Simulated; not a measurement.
# Dy2Se6Yb2, PBE: a self-consistent calculation at fixed positions

Program: an electronic-structure code (development build), plane waves with its own PAW datasets. The cell is a known structure type with other elements put in, at an estimated volume. It was generated, and needn't be a real material.

## Input

Lengths are in Å, energies in eV and positions fractional. Keys for the starting density, mixing and convergence are left out.

```yaml
crystal:
  lattice:
    - [3.99687304, 0.0, 0.0]
    - [1.99843602, -6.55093249, 0.0]
    - [0.0, 0.0, -9.90677831]
  atoms:
    - { symbol: Dy, position: [0.7494, 0.5012, 0.75], spin: 5.0 }
    - { symbol: Dy, position: [0.2506, 0.4988, 0.25], spin: 5.0 }
    - { symbol: Se, position: [0.35482, 0.29036, 0.93481] }
    - { symbol: Se, position: [0.64518, 0.70964, 0.43481] }
    - { symbol: Se, position: [0.64518, 0.70964, 0.06519] }
    - { symbol: Se, position: [0.35482, 0.29036, 0.56519] }
    - { symbol: Se, position: [0.09061, 0.81878, 0.75] }
    - { symbol: Se, position: [0.90939, 0.18122, 0.25] }
    - { symbol: Yb, position: [0.0, 0.0, 0.0], spin: 1.0 }
    - { symbol: Yb, position: [0.0, 0.0, 0.5], spin: 1.0 }
kpoints:
  mp_grid: { grid: [5, 3, 2], shift: [0.0, 0.5, 0.5] }
magnetization:
  spin_polarized: true
scf:
  occupations: { method: fermi_dirac, width: 0.0309 }
hamiltonian:
  pseudopotentials: { kind: paw }
  xc: pbe
basis:
  ecutwfc: 420
```

## Result

- Free energy: -81631.4362 eV per cell, -8163.1436 eV per atom (its zero depends on the PAW datasets)
- Energy extrapolated to zero smearing: -81631.4135 eV per cell
- Valence electrons: 184
- k-points at the start of the run: 8
- Spin: collinear
- Total spin moment of the cell: about 8.9 μB

Electrons near each atom are the smooth valence density's integral over a sphere (radii in Å: Dy 1.40, Se 1.40, Yb 1.40). The spheres may overlap, only waves up to 11 Å⁻¹ are summed, and the values aren't ionic charges. The spin moments are the program's own, from other spheres that don't overlap.

| Atom | Electrons | Spin moment, μB |
|---|---|---|
| Dy 1 | 17.63 | 4.75 |
| Dy 2 | 17.63 | 4.75 |
| Se 3 | 15.03 | -0.01 |
| Se 4 | 15.03 | -0.01 |
| Se 5 | 15.03 | -0.01 |
| Se 6 | 15.03 | -0.01 |
| Se 7 | 15.13 | 0.00 |
| Se 8 | 15.13 | 0.00 |
| Yb 9 | 22.03 | -0.33 |
| Yb 10 | 22.03 | -0.33 |

Long-wave Fourier components of the smooth valence density, as its integral over the cell times exp(-iG·r), in electrons:

| h k l | d, Å | Re | Im |
|---|---|---|---|
| 0 1 0 | 6.551 | 5.75 | 0.00 |
| 0 1 1 | 5.464 | -4.19 | 0.00 |
| 0 1 -1 | 5.464 | 4.19 | 0.00 |
| 0 0 2 | 4.953 | 18.1 | 0.00 |
| 0 1 2 | 3.951 | 47.6 | 0.00 |
| 0 1 -2 | 3.951 | 47.6 | 0.00 |
| 1 1 0 | 3.823 | 27.3 | 0.00 |
| 1 0 0 | 3.823 | 27.3 | 0.00 |
| 1 1 1 | 3.567 | -0.42 | 0.00 |
| 1 1 -1 | 3.567 | 0.42 | 0.00 |
| 1 0 1 | 3.567 | 0.42 | 0.00 |
| 1 0 -1 | 3.567 | -0.42 | 0.00 |
| 0 2 0 | 3.276 | 5.69 | 0.00 |
| 0 2 1 | 3.110 | -25.3 | 0.00 |

This state isn't known to be the ground state. An open f shell has many self-consistent states, and a run often ends in a higher one.
